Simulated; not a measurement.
# Mg8Na8As8, a composed functional: a self-consistent calculation at fixed positions

Program: an electronic-structure code (development build), plane waves with its own PAW datasets. The cell is a crystal's, with a point defect. It was generated, and needn't be a real material.

## Input

Lengths are in Å, energies in eV and positions fractional. Keys for the starting density, mixing and convergence are left out.

```yaml
crystal:
  lattice:
    - [4.27586, 4.316171, -6.926099]
    - [0.028634, 8.631355, 0.017127]
    - [4.293669, 0.028141, 6.954564]
  atoms:
    - { symbol: Mg, position: [0.013635, 0.997576, 0.984285] }
    - { symbol: Mg, position: [0.000569, 0.500684, 0.000481] }
    - { symbol: Na, position: [0.516359, 0.236283, 0.504766] }
    - { symbol: Mg, position: [0.480174, 0.799491, 0.494169] }
    - { symbol: Mg, position: [0.208007, 0.157602, 0.208825] }
    - { symbol: Mg, position: [0.232735, 0.647975, 0.254834] }
    - { symbol: Mg, position: [0.738347, 0.39444, 0.757179] }
    - { symbol: Mg, position: [0.714067, 0.881171, 0.727967] }
    - { symbol: Mg, position: [0.403442, 0.291905, 0.055404] }
    - { symbol: Na, position: [0.432269, 0.78204, 0.095152] }
    - { symbol: Na, position: [0.890915, 0.106117, 0.542254] }
    - { symbol: Na, position: [0.920552, 0.506671, 0.573322] }
    - { symbol: Na, position: [0.305002, 0.085487, 0.685583] }
    - { symbol: Na, position: [0.348782, 0.571023, 0.695257] }
    - { symbol: Na, position: [0.8295, 0.329147, 0.176086] }
    - { symbol: Na, position: [0.806072, 0.861045, 0.164739] }
    - { symbol: As, position: [0.112456, 0.439826, 0.360618] }
    - { symbol: As, position: [0.154648, 0.933272, 0.353211] }
    - { symbol: As, position: [0.618727, 0.214178, 0.849776] }
    - { symbol: As, position: [0.673299, 0.651996, 0.873971] }
    - { symbol: As, position: [0.119991, 0.195145, 0.885726] }
    - { symbol: As, position: [0.090486, 0.718503, 0.866834] }
    - { symbol: As, position: [0.620113, 0.45691, 0.415889] }
    - { symbol: As, position: [0.605136, 0.922881, 0.391453] }
kpoints:
  mp_grid: { grid: [3, 3, 3], shift: [0.0, 0.5, 0.0] }
magnetization:
  spin_polarized: false
scf:
  occupations: { method: fermi_dirac, width: 0.0662 }
  lower_state_search: "off"
hamiltonian:
  pseudopotentials: { kind: paw }
  xc: { exchange: rpbe, correlation: pbe }
basis:
  ecutwfc: 420
```

## Result

- Free energy: -66230.6607 eV per cell, -2759.6109 eV per atom (its zero depends on the PAW datasets)
- Energy extrapolated to zero smearing: -66230.6597 eV per cell
- Valence electrons: 272
- k-points at the start of the run: 14
- Spin: not polarised

Electrons near each atom are the smooth valence density's integral over a sphere (radii in Å: Mg 1.40, Na 1.40, As 1.40). The spheres may overlap, only waves up to 11 Å⁻¹ are summed, and the values aren't ionic charges.

| Atom | Electrons |
|---|---|
| Mg 1 | 9.13 |
| Mg 2 | 9.24 |
| Na 3 | 8.59 |
| Mg 4 | 9.43 |
| Mg 5 | 9.24 |
| Mg 6 | 9.04 |
| Mg 7 | 9.34 |
| Mg 8 | 9.15 |
| Mg 9 | 8.64 |
| Na 10 | 8.27 |
| Na 11 | 8.30 |
| Na 12 | 8.33 |
| Na 13 | 8.30 |
| Na 14 | 8.29 |
| Na 15 | 8.31 |
| Na 16 | 8.24 |
| As 17 | 14.10 |
| As 18 | 14.31 |
| As 19 | 14.14 |
| As 20 | 14.34 |
| As 21 | 14.30 |
| As 22 | 14.12 |
| As 23 | 14.19 |
| As 24 | 14.28 |

Long-wave Fourier components of the smooth valence density, as the integral over the cell of the density times exp(-iG·r), in electrons:

| h k l | d, Å | Re | Im |
|---|---|---|---|
| 1 1 0 | 7.433 | -4.22 | -14.6 |
| 0 1 0 | 7.410 | -3.34 | -4.54 |
| 0 0 1 | 7.299 | 1.29 | 2.89 |
| 1 0 0 | 7.269 | 1.89 | 2.56 |
| 1 0 -1 | 6.944 | 53.2 | -0.86 |
| 0 1 1 | 5.949 | 4.39 | -8.34 |
| 1 1 -1 | 5.910 | 3.01 | 2.91 |
| 1 1 1 | 4.709 | -5.58 | 7.21 |
| 0 1 -1 | 4.677 | -7.54 | 3.59 |
| 1 -1 -1 | 4.506 | 2.06 | -16.1 |
| 2 1 -1 | 4.499 | -1.75 | -3.18 |
| 1 2 0 | 4.316 | -2.25 | -3.66 |
| 1 0 1 | 4.277 | 1.23 | -12.1 |
| 2 1 0 | 4.232 | -1.17 | -5.36 |

This state isn't known to be the ground state.
